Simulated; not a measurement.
# Cl2Fe2O2, CAM-B3LYP: a self-consistent calculation at fixed positions

Program: an electronic-structure code (development build), plane waves with its own PAW datasets. The cell is a known structure type with other elements put in, then strained and with its atoms displaced. It was generated, and needn't be a real material.

## Input

Lengths are in Å, energies in eV and positions fractional. Keys for the starting density, mixing and convergence are left out.

```yaml
crystal:
  lattice:
    - [3.729098, 0.040026, 0.042797]
    - [0.040026, 3.887552, -0.067851]
    - [0.071777, -0.113796, 6.022855]
  atoms:
    - { symbol: Cl, position: [0.242215, 0.232284, 0.65591] }
    - { symbol: Cl, position: [0.758284, 0.737975, 0.393667] }
    - { symbol: Fe, position: [0.265551, 0.253053, 0.196723], spin: 4.0 }
    - { symbol: Fe, position: [0.78067, 0.77544, 0.798996], spin: 4.0 }
    - { symbol: O, position: [0.25313, 0.739886, 0.957219] }
    - { symbol: O, position: [0.75114, 0.214758, 0.972704] }
kpoints:
  mp_grid: { grid: [3, 3, 2], shift: [0, 0, 0] }
magnetization:
  spin_polarized: true
scf:
  occupations: { method: methfessel_paxton, width: 0.0113 }
hamiltonian:
  pseudopotentials: { kind: paw }
  xc: cam_b3lyp
basis:
  ecutwfc: 420
```

## Result

The hybrid ran on the mesh above. Its free energy and density were then corrected to a 5×5×3 mesh, by adding the change that a BLYP run showed between the two meshes.

- Free energy: -12280.7669 eV per cell, -2046.7945 eV per atom (its zero depends on the PAW datasets)
- Valence electrons: 58
- k-points at the start of the run: 10
- Spin: collinear
- Total spin moment of the cell: about 10.0 μB

Electrons near each atom are the smooth valence density's integral over a sphere (radii in Å: Cl 1.28, Fe 1.40, O 0.95). The spheres may overlap, only waves up to 11 Å⁻¹ are summed, and the values aren't ionic charges. The spin moments are the program's own, from other spheres that don't overlap.

| Atom | Electrons | Spin moment, μB |
|---|---|---|
| Cl 1 | 6.30 | 0.21 |
| Cl 2 | 6.28 | 0.12 |
| Fe 3 | 14.57 | 3.78 |
| Fe 4 | 15.08 | 3.92 |
| O 5 | 5.53 | 0.77 |
| O 6 | 5.60 | 0.54 |

Long-wave Fourier components of the smooth valence density, as its integral over the cell times exp(-iG·r), in electrons:

| h k l | d, Å | Re | Im |
|---|---|---|---|
| 0 0 1 | 6.019 | 12.0 | 3.82 |
| 0 1 0 | 3.885 | 2.74 | -0.17 |
| 1 0 0 | 3.728 | 1.56 | -0.18 |
| 0 1 -1 | 3.320 | 18.0 | -4.01 |
| 0 1 1 | 3.211 | -15.3 | 1.37 |
| 1 0 1 | 3.204 | -15.6 | 2.14 |
| 1 0 -1 | 3.136 | 15.5 | -4.18 |
| 0 0 2 | 3.009 | -10.2 | 3.37 |
| 1 1 0 | 2.719 | -18.1 | 5.43 |
| 1 -1 0 | 2.661 | 18.4 | -0.42 |
| 1 1 -1 | 2.486 | 6.84 | 1.03 |
| 1 -1 1 | 2.473 | -5.27 | 0.09 |
| 1 1 1 | 2.470 | 2.74 | 4.30 |
| 0 1 -2 | 2.422 | 16.3 | 0.31 |

This state isn't known to be the ground state. A hybrid can settle in a wrong state on a partly filled d or f shell, so these values are doubtful.
